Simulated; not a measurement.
# In2Fe2O6C, r2SCAN: a self-consistent calculation at fixed positions

Program: an electronic-structure code (development build), plane waves with its own PAW datasets. The cell is a crystal's, with a point defect. It was generated, and needn't be a real material.

## Input

Lengths are in Å, energies in eV and positions fractional. Keys for the starting density, mixing and convergence are left out.

```yaml
crystal:
  lattice:
    - [3.346483, 0.000619, -0.013377]
    - [-1.672705, 2.914508, 0.008284]
    - [-0.048953, 0.00674, 12.307723]
  atoms:
    - { symbol: In, position: [0.993591, 0.997572, 0.004653] }
    - { symbol: In, position: [0.007647, 0.985872, 0.504544] }
    - { symbol: Fe, position: [0.635208, 0.28388, 0.246144] }
    - { symbol: Fe, position: [0.297584, 0.737053, 0.744467] }
    - { symbol: O, position: [0.67336, 0.29384, 0.093549] }
    - { symbol: O, position: [0.353594, 0.732333, 0.593999] }
    - { symbol: O, position: [0.645374, 0.315546, 0.42842] }
    - { symbol: O, position: [0.294021, 0.6203, 0.913685] }
    - { symbol: O, position: [0.944352, 0.994329, 0.247957] }
    - { symbol: O, position: [0.951663, 0.94254, 0.767249] }
    - { symbol: C, position: [0.322301, 0.708631, 0.135121] }
kpoints:
  mp_grid: { grid: [6, 6, 2], shift: [0.0, 0.5, 0.5] }
magnetization:
  spin_polarized: false
scf:
  occupations: { method: gaussian, width: 0.1283 }
  lower_state_search: "off"
hamiltonian:
  pseudopotentials: { kind: paw }
  xc: r2scan
total_charge: 1
basis:
  ecutwfc: 500
```

## Result

- Free energy: -23857.9604 eV per cell, -2168.9055 eV per atom (its zero depends on the PAW datasets)
- Energy extrapolated to zero smearing: -23857.9216 eV per cell
- Valence electrons: 97
- k-points at the start of the run: 36
- Spin: not polarised

Electrons near each atom are the smooth valence density's integral over a sphere (radii in Å: In 1.40, Fe 1.40, O 0.95, C 1.06). The spheres may overlap, only waves up to 11 Å⁻¹ are summed, and the values aren't ionic charges.

| Atom | Electrons |
|---|---|
| In 1 | 11.54 |
| In 2 | 11.57 |
| Fe 3 | 16.47 |
| Fe 4 | 16.58 |
| O 5 | 5.74 |
| O 6 | 5.70 |
| O 7 | 5.66 |
| O 8 | 5.63 |
| O 9 | 5.66 |
| O 10 | 5.68 |
| C 11 | 3.37 |

Long-wave Fourier components of the smooth valence density, as its integral over the cell times exp(-iG·r), in electrons:

| h k l | d, Å | Re | Im |
|---|---|---|---|
| 0 0 1 | 12.307 | 2.79 | -2.43 |
| 0 0 2 | 6.154 | -7.83 | -6.16 |
| 0 0 3 | 4.103 | -5.18 | -1.00 |
| 0 0 4 | 3.077 | 34.2 | 1.70 |
| 0 1 0 | 2.915 | 12.6 | 3.88 |
| 1 0 0 | 2.903 | 2.76 | -1.86 |
| 1 -1 0 | 2.902 | -5.98 | -3.00 |
| 0 1 1 | 2.837 | -31.0 | 0.51 |
| 0 1 -1 | 2.836 | 27.7 | -1.55 |
| 1 0 -1 | 2.829 | -23.3 | -5.48 |
| 1 -1 -1 | 2.829 | 17.1 | 5.98 |
| 1 0 1 | 2.821 | 26.7 | 4.34 |
| 1 -1 1 | 2.820 | -17.1 | 0.99 |
| 0 1 2 | 2.635 | 8.03 | -4.08 |

This state isn't known to be the ground state.
